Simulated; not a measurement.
# Ge4S4, LDA with spin-orbit coupling: a self-consistent calculation at fixed positions

Program: an electronic-structure code (development build), plane waves with its own PAW datasets. The cell is a known structure type with other elements put in, at an estimated volume, with no exact symmetry. It was generated, and needn't be a real material.

## Input

Lengths are in Å, energies in eV and positions fractional. Keys for the starting density, mixing and convergence are left out.

```yaml
crystal:
  lattice:
    - [4.23853659, -0.00095247, 0.00077425]
    - [-0.00083069, 3.69341982, 0.00014851]
    - [0.00190791, 0.00041782, 10.43919158]
  atoms:
    - { symbol: Ge, position: [0.118599, 0.266967, 0.878054] }
    - { symbol: Ge, position: [0.418863, 0.215148, 0.367639] }
    - { symbol: Ge, position: [0.603932, 0.758435, 0.616549] }
    - { symbol: Ge, position: [0.883482, 0.743346, 0.112069] }
    - { symbol: S, position: [0.506082, 0.229362, 0.139767] }
    - { symbol: S, position: [0.99671, 0.211001, 0.648989] }
    - { symbol: S, position: [0.015739, 0.802693, 0.363172] }
    - { symbol: S, position: [0.511493, 0.704318, 0.847169] }
kpoints:
  mp_grid: { grid: [4, 5, 2], shift: [0.5, 0.0, 0.5] }
magnetization:
  noncollinear: true
  spin_orbit: true
scf:
  occupations: { method: gaussian, width: 0.0119 }
hamiltonian:
  pseudopotentials: { kind: paw_fr }
  xc: lda
basis:
  ecutwfc: 420
```

## Result

- Free energy: -20343.2624 eV per cell, -2542.9078 eV per atom (its zero depends on the PAW datasets)
- Energy extrapolated to zero smearing: -20343.2624 eV per cell
- Valence electrons: 80
- k-points at the start of the run: 20
- Spin: spinor wavefunctions, with every site's spin moment under 0.01 μB

Electrons near each atom are the smooth valence density's integral over a sphere (radii in Å: Ge 1.40, S 1.32). The spheres may overlap, only waves up to 11 Å⁻¹ are summed, and the values aren't ionic charges.

| Atom | Electrons |
|---|---|
| Ge 1 | 12.76 |
| Ge 2 | 12.80 |
| Ge 3 | 12.73 |
| Ge 4 | 12.67 |
| S 5 | 5.32 |
| S 6 | 5.28 |
| S 7 | 5.24 |
| S 8 | 5.30 |

Long-wave Fourier components of the smooth valence density, as its integral over the cell times exp(-iG·r), in electrons:

| h k l | d, Å | Re | Im |
|---|---|---|---|
| 0 0 1 | 10.439 | 0.67 | 0.22 |
| 0 0 2 | 5.220 | -1.76 | 0.17 |
| 1 0 0 | 4.239 | -2.08 | 1.34 |
| 1 0 1 | 3.928 | 16.9 | 0.87 |
| 1 0 -1 | 3.927 | 14.8 | -2.23 |
| 0 1 0 | 3.693 | 2.72 | 0.05 |
| 0 1 1 | 3.482 | -5.13 | -3.84 |
| 0 1 -1 | 3.482 | -3.69 | 2.18 |
| 0 0 3 | 3.480 | 1.96 | -0.39 |
| 1 0 2 | 3.291 | 26.4 | 1.25 |
| 1 0 -2 | 3.290 | -22.9 | 2.41 |
| 0 1 2 | 3.015 | 27.8 | 3.23 |
| 0 1 -2 | 3.015 | -28.6 | 2.92 |
| 1 -1 0 | 2.785 | 20.5 | -1.03 |

This state isn't known to be the ground state.
